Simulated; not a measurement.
# B2F6, a composed functional: a self-consistent calculation at fixed positions

Program: an electronic-structure code (development build), plane waves with its own PAW datasets. The cell is a known structure type with other elements put in, at an estimated volume. It was generated, and needn't be a real material.

## Input

Lengths are in Å, energies in eV and positions fractional. Keys for the starting density, mixing and convergence are left out.

```yaml
crystal:
  lattice:
    - [4.683056, 0.0, 0.0]
    - [-2.341528, 4.055645, 0.0]
    - [0.0, 0.0, 4.986161]
  atoms:
    - { symbol: B, position: [0.3333, 0.6667, 0.25] }
    - { symbol: B, position: [0.6666, 0.3333, 0.75] }
    - { symbol: F, position: [0.04715, 0.36314, 0.25] }
    - { symbol: F, position: [0.68401, 0.04715, 0.75] }
    - { symbol: F, position: [0.63686, 0.68401, 0.25] }
    - { symbol: F, position: [0.95285, 0.63686, 0.75] }
    - { symbol: F, position: [0.31599, 0.95285, 0.25] }
    - { symbol: F, position: [0.36314, 0.31599, 0.75] }
kpoints:
  mp_grid: { grid: [3, 3, 2], shift: [0, 0, 0] }
magnetization:
  spin_polarized: false
scf:
  occupations: { method: fermi_dirac }
hamiltonian:
  pseudopotentials: { kind: paw }
  xc: { exchange: pbe, correlation: pbe, exx: { coeff: 0.131 } }
total_charge: 2
basis:
  ecutwfc: 420
```

## Result

The hybrid ran on the mesh above. Its free energy and density were then corrected to a 5×5×4 mesh, by adding the change that a PBE run showed between the two meshes.

- Free energy: -5160.2728 eV per cell, -645.0341 eV per atom (its zero depends on the PAW datasets)
- Valence electrons: 46
- k-points at the start of the run: 10
- Spin: not polarised

Electrons near each atom are the smooth valence density's integral over a sphere (radii in Å: B 1.15, F 0.96). The spheres may overlap, only waves up to 11 Å⁻¹ are summed, and the values aren't ionic charges.

| Atom | Electrons |
|---|---|
| B 1 | 5.03 |
| B 2 | 5.03 |
| F 3 | 6.60 |
| F 4 | 6.60 |
| F 5 | 6.60 |
| F 6 | 6.60 |
| F 7 | 6.60 |
| F 8 | 6.60 |

Long-wave Fourier components of the smooth valence density, as its integral over the cell times exp(-iG·r), in electrons:

| h k l | d, Å | Re | Im |
|---|---|---|---|
| 1 0 0 | 4.056 | -2.60 | 0.00 |
| 1 -1 0 | 4.056 | -2.60 | 0.00 |
| 0 1 0 | 4.056 | -2.60 | 0.00 |
| 1 0 1 | 3.146 | -6.82 | 0.00 |
| 1 0 -1 | 3.146 | 6.82 | 0.00 |
| 1 -1 1 | 3.146 | 6.82 | 0.00 |
| 1 -1 -1 | 3.146 | -6.82 | 0.00 |
| 0 1 1 | 3.146 | 6.82 | 0.00 |
| 0 1 -1 | 3.146 | -6.82 | 0.00 |
| 0 0 2 | 2.493 | -29.9 | 0.00 |
| 2 -1 0 | 2.341 | -11.5 | 0.00 |
| 1 1 0 | 2.341 | -11.5 | 0.00 |
| 1 -2 0 | 2.341 | -11.5 | 0.00 |
| 1 0 2 | 2.124 | 1.50 | 0.00 |

This state isn't known to be the ground state.
